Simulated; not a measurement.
# AlP, r2SCAN: a self-consistent calculation at fixed positions

Program: an electronic-structure code (development build), plane waves with its own PAW datasets. The cell is a known structure type with other elements put in, at an estimated volume, with no exact symmetry. It was generated, and needn't be a real material.

## Input

Lengths are in Å, energies in eV and positions fractional. Keys for the starting density, mixing and convergence are left out.

```yaml
crystal:
  lattice:
    - [0.02392811, 2.81144018, 2.79779052]
    - [2.8553655, -0.00238749, 2.82410511]
    - [2.84318791, 2.82557719, 0.0097911]
  atoms:
    - { symbol: Al, position: [0.996896, 0.019748, 0.988311] }
    - { symbol: P, position: [0.293908, 0.232039, 0.263103] }
kpoints:
  mp_grid: { grid: [6, 6, 6], shift: [0.5, 0.0, 0.0] }
magnetization:
  spin_polarized: false
scf:
  occupations: { method: fermi_dirac }
  lower_state_search: "off"
hamiltonian:
  pseudopotentials: { kind: paw }
  xc: r2scan
basis:
  ecutwfc: 500
```

## Result

- Free energy: -1300.7838 eV per cell, -650.3919 eV per atom (its zero depends on the PAW datasets)
- Energy extrapolated to zero smearing: -1300.7838 eV per cell
- Valence electrons: 8
- k-points at the start of the run: 108
- Spin: not polarised

Electrons near each atom are the smooth valence density's integral over a sphere (radii in Å: Al 1.40, P 1.39). The spheres may overlap, only waves up to 11 Å⁻¹ are summed, and the values aren't ionic charges.

| Atom | Electrons |
|---|---|
| Al 1 | 2.13 |
| P 2 | 4.67 |

Long-wave Fourier components of the smooth valence density, as the integral over the cell of the density times exp(-iG·r), in electrons:

| h k l | d, Å | Re | Im |
|---|---|---|---|
| 0 1 0 | 3.273 | 0.88 | -2.27 |
| 1 1 1 | 3.269 | 1.17 | 2.11 |
| 0 0 1 | 3.254 | 0.43 | -2.16 |
| 1 0 0 | 3.232 | 0.00 | -2.09 |
| 0 1 1 | 2.837 | -1.25 | -0.07 |
| 1 0 1 | 2.820 | -1.12 | 0.59 |
| 1 1 0 | 2.806 | -1.19 | 0.22 |
| 1 2 1 | 2.008 | 0.24 | -0.03 |
| 1 1 2 | 2.004 | 0.17 | -0.09 |
| 1 -1 0 | 1.996 | 0.13 | -0.10 |
| 0 1 -1 | 1.995 | 0.17 | 0.06 |
| 2 1 1 | 1.983 | 0.10 | -0.11 |
| 1 0 -1 | 1.982 | 0.05 | -0.03 |
| 1 2 2 | 1.715 | -0.16 | 0.12 |

This state isn't known to be the ground state.
